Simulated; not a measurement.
# N2Zn2Li2, PBE: a self-consistent calculation at fixed positions

Program: an electronic-structure code (development build), plane waves with its own PAW datasets. The cell is strained, with displaced atoms. It was generated, and needn't be a real material.

## Input

Lengths are in Å, energies in eV and positions fractional. Keys for the starting density, mixing and convergence are left out.

```yaml
crystal:
  lattice:
    - [-2.42165, -0.006718, 2.407429]
    - [2.422537, 0.001719, 2.408316]
    - [0.008437, 4.843952, -0.004998]
  atoms:
    - { symbol: "N", position: [0.990688, 0.993153, 0.024925] }
    - { symbol: "N", position: [0.530476, 0.476285, 0.498764] }
    - { symbol: Zn, position: [0.020939, 0.504746, 0.737746] }
    - { symbol: Zn, position: [0.487012, 0.034872, 0.266808] }
    - { symbol: Li, position: [0.997778, 0.483557, 0.253407] }
    - { symbol: Li, position: [0.510497, 0.026264, 0.726536] }
kpoints:
  mp_grid: { grid: [5, 5, 4], shift: [0.5, 0.0, 0.5] }
magnetization:
  spin_polarized: false
scf:
  occupations: { method: fermi_dirac }
  lower_state_search: "off"
hamiltonian:
  pseudopotentials: { kind: paw }
  xc: pbe
basis:
  ecutwfc: 420
```

## Result

- Free energy: -7816.3989 eV per cell, -1302.7332 eV per atom (its zero depends on the PAW datasets)
- Energy extrapolated to zero smearing: -7816.3989 eV per cell
- Valence electrons: 40
- k-points at the start of the run: 50
- Spin: not polarised

Electrons near each atom are the smooth valence density's integral over a sphere (radii in Å: N 1.02, Zn 1.40, Li 1.40). The spheres may overlap, only waves up to 11 Å⁻¹ are summed, and the values aren't ionic charges.

| Atom | Electrons |
|---|---|
| N 1 | 4.83 |
| N 2 | 4.96 |
| Zn 3 | 11.66 |
| Zn 4 | 11.98 |
| Li 5 | 4.00 |
| Li 6 | 3.87 |

Long-wave Fourier components of the smooth valence density, as the integral over the cell of the density times exp(-iG·r), in electrons:

| h k l | d, Å | Re | Im |
|---|---|---|---|
| 0 0 1 | 4.844 | -2.28 | -0.74 |
| 0 1 0 | 3.416 | -0.21 | -2.65 |
| 1 0 0 | 3.415 | 0.02 | -0.79 |
| 1 0 -1 | 2.796 | 6.60 | -12.2 |
| 0 1 1 | 2.793 | 4.19 | -12.0 |
| 0 1 -1 | 2.790 | 7.88 | 13.7 |
| 1 0 1 | 2.786 | 7.27 | 11.6 |
| 1 -1 0 | 2.422 | -12.4 | -2.36 |
| 0 0 2 | 2.422 | -12.4 | -0.82 |
| 1 1 0 | 2.408 | -12.4 | 2.55 |
| 1 -1 -1 | 2.169 | 3.99 | 1.69 |
| 1 -1 1 | 2.163 | -0.85 | 0.37 |
| 1 1 -1 | 2.158 | 2.11 | 0.41 |
| 1 1 1 | 2.154 | 0.74 | -0.23 |

This state isn't known to be the ground state.
